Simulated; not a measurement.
# LaS, r2SCAN: a self-consistent calculation at fixed positions

Program: an electronic-structure code (development build), plane waves with its own PAW datasets. The cell is a known structure type with other elements put in, then strained and with its atoms displaced. It was generated, and needn't be a real material.

## Input

Lengths are in Å, energies in eV and positions fractional. Keys for the starting density, mixing and convergence are left out.

```yaml
crystal:
  lattice:
    - [3.807276, 0.083122, -0.041164]
    - [0.083122, 3.795962, -0.064927]
    - [-0.042371, -0.06683, 3.937828]
  atoms:
    - { symbol: La, position: [0.4772, 0.53648, 0.462754] }
    - { symbol: S, position: [0.980318, 0.958296, 0.044405] }
kpoints:
  mp_grid: { grid: [5, 5, 5], shift: [0.0, 0.0, 0.5] }
magnetization:
  spin_polarized: false
scf:
  occupations: { method: fermi_dirac }
  lower_state_search: "off"
hamiltonian:
  pseudopotentials: { kind: paw }
  xc: r2scan
basis:
  ecutwfc: 500
```

## Result

- Free energy: -7174.2333 eV per cell, -3587.1167 eV per atom (its zero depends on the PAW datasets)
- Energy extrapolated to zero smearing: -7174.2019 eV per cell
- Valence electrons: 17
- k-points at the start of the run: 63
- Spin: not polarised

Electrons near each atom are the smooth valence density's integral over a sphere (radii in Å: La 1.40, S 1.32). The spheres may overlap, only waves up to 11 Å⁻¹ are summed, and the values aren't ionic charges.

| Atom | Electrons |
|---|---|
| La 1 | 8.16 |
| S 2 | 5.28 |

Long-wave Fourier components of the smooth valence density, as its integral over the cell times exp(-iG·r), in electrons:

| h k l | d, Å | Re | Im |
|---|---|---|---|
| 0 0 1 | 3.936 | -1.93 | -2.46 |
| 1 0 0 | 3.804 | -1.80 | -0.33 |
| 0 1 0 | 3.792 | -1.80 | 2.27 |
| 0 1 -1 | 2.777 | 5.03 | -0.34 |
| 1 0 -1 | 2.764 | 5.49 | 0.58 |
| 1 1 0 | 2.745 | 5.40 | 0.55 |
| 1 0 1 | 2.708 | 5.17 | 0.86 |
| 0 1 1 | 2.686 | 5.35 | -0.02 |
| 1 -1 0 | 2.629 | 4.82 | 0.82 |
| 1 1 -1 | 2.294 | -1.07 | 1.46 |
| 1 1 1 | 2.212 | -0.82 | -0.17 |
| 1 -1 1 | 2.195 | -0.61 | -1.50 |
| 1 -1 -1 | 2.177 | -0.81 | -0.12 |
| 0 0 2 | 1.968 | 1.80 | 0.25 |

This state isn't known to be the ground state.
